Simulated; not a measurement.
# SiH3, r2SCAN: a self-consistent calculation at fixed positions

Program: an electronic-structure code (development build), plane waves with its own PAW datasets. The system is an isolated atom, molecule or cluster in a periodic box.

## Input

Lengths are in Å, energies in eV and positions fractional. Keys for the starting density, mixing and convergence are left out.

```yaml
crystal:
  lattice:
    - [11.003342, 0.0, 0.0]
    - [0.0, 11.093208, 0.0]
    - [0.0, 0.0, 9.413345]
  atoms:
    - { symbol: Si, position: [0.495767933, 0.527279491, 0.532365094], spin: 1.0 }
    - { symbol: H, position: [0.472273734, 0.405009647, 0.503232207] }
    - { symbol: H, position: [0.39384829, 0.594990353, 0.475800413] }
    - { symbol: H, position: [0.60615171, 0.573916233, 0.467634906] }
kpoints:
  mp_grid: { grid: [1, 1, 1], shift: [0.0, 0.0, 0.0] }
magnetization:
  spin_polarized: true
scf:
  occupations: { method: fermi_dirac }
hamiltonian:
  pseudopotentials: { kind: paw }
  xc: r2scan
basis:
  ecutwfc: 500
```

## Result

- Free energy: -685.0890 eV per cell, -171.2722 eV per atom (its zero depends on the PAW datasets)
- Energy extrapolated to zero smearing: -685.0890 eV per cell
- Valence electrons: 7
- k-points at the start of the run: 1
- Spin: collinear
- Total spin moment of the cell: about 1.0 μB

Electrons near each atom are the smooth valence density's integral over a sphere (radii in Å: Si 1.40, H 0.66). The spheres may overlap, only waves up to 11 Å⁻¹ are summed, and the values aren't ionic charges. The spin moments are the program's own, from other spheres that don't overlap.

| Atom | Electrons | Spin moment, μB |
|---|---|---|
| Si 1 | 3.80 | 0.05 |
| H 2 | 0.77 | 0.01 |
| H 3 | 0.74 | 0.00 |
| H 4 | 0.74 | 0.01 |

Long-wave Fourier components of the smooth valence density, as its integral over the cell times exp(-iG·r), in electrons:

| h k l | d, Å | Re | Im |
|---|---|---|---|
| 0 1 0 | 11.093 | -6.05 | 1.07 |
| 1 0 0 | 11.003 | -6.10 | -0.28 |
| 0 0 1 | 9.413 | -6.27 | 0.36 |
| 1 1 0 | 7.812 | 5.28 | -0.60 |
| 1 -1 0 | 7.812 | 5.29 | 0.98 |
| 0 1 1 | 7.178 | 5.47 | -1.28 |
| 0 1 -1 | 7.178 | 5.34 | -0.60 |
| 1 0 1 | 7.153 | 5.50 | -0.12 |
| 1 0 -1 | 7.153 | 5.41 | 0.65 |
| 1 1 1 | 6.012 | -4.80 | 0.86 |
| 1 1 -1 | 6.012 | -4.62 | 0.14 |
| 1 -1 1 | 6.012 | -4.73 | -0.51 |
| 1 -1 -1 | 6.012 | -4.72 | -1.22 |
| 0 2 0 | 5.547 | 3.74 | -1.66 |

This state isn't known to be the ground state.
